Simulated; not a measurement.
# La2TeN2, PBE: a self-consistent calculation at fixed positions

Program: an electronic-structure code (development build), plane waves with its own PAW datasets. The cell is a known structure type with other elements put in, at an estimated volume. It was generated, and needn't be a real material.

## Input

Lengths are in Å, energies in eV and positions fractional. Keys for the starting density, mixing and convergence are left out.

```yaml
crystal:
  lattice:
    - [0.0, 4.169266, 0.0]
    - [4.169266, 0.0, 0.0]
    - [2.084633, 2.084633, -6.60722]
  atoms:
    - { symbol: La, position: [0.344, 0.344, 0.312] }
    - { symbol: La, position: [0.656, 0.656, 0.688] }
    - { symbol: Te, position: [0.0, 0.0, 0.0] }
    - { symbol: "N", position: [0.25, 0.75, 0.5] }
    - { symbol: "N", position: [0.75, 0.25, 0.5] }
kpoints:
  mp_grid: { grid: [5, 5, 3], shift: [0.5, 0.5, 0.5] }
magnetization:
  spin_polarized: false
scf:
  occupations: { method: fermi_dirac }
  lower_state_search: "off"
hamiltonian:
  pseudopotentials: { kind: paw }
  xc: pbe
basis:
  ecutwfc: 420
```

## Result

- Free energy: -20253.1084 eV per cell, -4050.6217 eV per atom (its zero depends on the PAW datasets)
- Energy extrapolated to zero smearing: -20253.0195 eV per cell
- Valence electrons: 48
- k-points at the start of the run: 24
- Spin: not polarised

Electrons near each atom are the smooth valence density's integral over a sphere (radii in Å: La 1.40, Te 1.40, N 1.02). The spheres may overlap, only waves up to 11 Å⁻¹ are summed, and the values aren't ionic charges.

| Atom | Electrons |
|---|---|
| La 1 | 8.32 |
| La 2 | 8.32 |
| Te 3 | 14.11 |
| N 4 | 4.70 |
| N 5 | 4.70 |

Long-wave Fourier components of the smooth valence density, as its integral over the cell times exp(-iG·r), in electrons:

| h k l | d, Å | Re | Im |
|---|---|---|---|
| 0 0 1 | 6.607 | -1.95 | 0.00 |
| 0 1 0 | 3.976 | 5.02 | 0.00 |
| 0 1 1 | 3.976 | 5.02 | 0.00 |
| 1 0 0 | 3.976 | 5.02 | 0.00 |
| 1 0 1 | 3.976 | 5.02 | 0.00 |
| 0 0 2 | 3.304 | 10.9 | 0.00 |
| 0 1 2 | 3.028 | 17.6 | 0.00 |
| 0 1 -1 | 3.028 | 17.6 | 0.00 |
| 1 0 2 | 3.028 | 17.6 | 0.00 |
| 1 0 -1 | 3.028 | 17.6 | 0.00 |
| 1 1 1 | 2.948 | 10.2 | 0.00 |
| 1 -1 0 | 2.948 | 10.2 | 0.00 |
| 1 1 0 | 2.692 | 12.2 | 0.00 |
| 1 1 2 | 2.692 | 12.2 | 0.00 |

This state isn't known to be the ground state.
